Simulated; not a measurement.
# Rh2Zr6, revPBE: a self-consistent calculation at fixed positions

Program: an electronic-structure code (development build), plane waves with its own PAW datasets. The cell is a known structure type with other elements put in, at an estimated volume. It was generated, and needn't be a real material.

## Input

Lengths are in Å, energies in eV and positions fractional. Keys for the starting density, mixing and convergence are left out.

```yaml
crystal:
  lattice:
    - [5.27803451, 0.0, 0.0]
    - [0.0, 5.27803451, 0.0]
    - [0.0, 0.0, 5.27803451]
  atoms:
    - { symbol: Rh, position: [0.0, 0.0, 0.0], spin: 1, spin_axis: [-0.7843, -0.59296, 0.18239] }
    - { symbol: Rh, position: [0.5, 0.5, 0.5], spin: 1, spin_axis: [0.12217, 0.92477, -0.36037] }
    - { symbol: Zr, position: [0.25, 0.0, 0.5] }
    - { symbol: Zr, position: [0.5, 0.75, 0.0] }
    - { symbol: Zr, position: [0.75, 0.0, 0.5] }
    - { symbol: Zr, position: [0.5, 0.25, 0.0] }
    - { symbol: Zr, position: [0.0, 0.5, 0.75] }
    - { symbol: Zr, position: [0.0, 0.5, 0.25] }
kpoints:
  mp_grid: { grid: [4, 4, 4], shift: [0.0, 0.0, 0.0] }
magnetization:
  noncollinear: true
  spin_orbit: false
scf:
  occupations: { method: fermi_dirac }
hamiltonian:
  pseudopotentials: { kind: paw }
  xc: revpbe
basis:
  ecutwfc: 420
```

## Result

- Free energy: -37950.6799 eV per cell, -4743.8350 eV per atom (its zero depends on the PAW datasets)
- Energy extrapolated to zero smearing: -37950.5308 eV per cell
- Valence electrons: 106
- k-points at the start of the run: 10
- Spin: spinor wavefunctions, with every site's spin moment under 0.01 μB

Electrons near each atom are the smooth valence density's integral over a sphere (radii in Å: Rh 1.40, Zr 1.40). The spheres may overlap, only waves up to 11 Å⁻¹ are summed, and the values aren't ionic charges.

| Atom | Electrons |
|---|---|
| Rh 1 | 16.35 |
| Rh 2 | 16.35 |
| Zr 3 | 10.35 |
| Zr 4 | 10.35 |
| Zr 5 | 10.35 |
| Zr 6 | 10.35 |
| Zr 7 | 10.35 |
| Zr 8 | 10.35 |

Long-wave Fourier components of the smooth valence density, as the integral over the cell of the density times exp(-iG·r), in electrons:

| h k l | d, Å | Re | Im |
|---|---|---|---|
| 0 1 1 | 3.732 | 10.1 | 0.00 |
| 0 1 -1 | 3.732 | 10.1 | 0.00 |
| 1 0 1 | 3.732 | 10.1 | 0.00 |
| 1 0 -1 | 3.732 | 10.1 | 0.00 |
| 1 1 0 | 3.732 | 10.1 | 0.00 |
| 1 -1 0 | 3.732 | 10.1 | 0.00 |
| 0 0 2 | 2.639 | 29.4 | 0.00 |
| 0 2 0 | 2.639 | 29.4 | 0.00 |
| 2 0 0 | 2.639 | 29.4 | 0.00 |
| 0 1 2 | 2.360 | 17.0 | 0.00 |
| 0 1 -2 | 2.360 | 17.0 | 0.00 |
| 0 2 1 | 2.360 | -17.0 | 0.00 |
| 0 2 -1 | 2.360 | -17.0 | 0.00 |
| 1 0 2 | 2.360 | -17.0 | 0.00 |

This state isn't known to be the ground state.
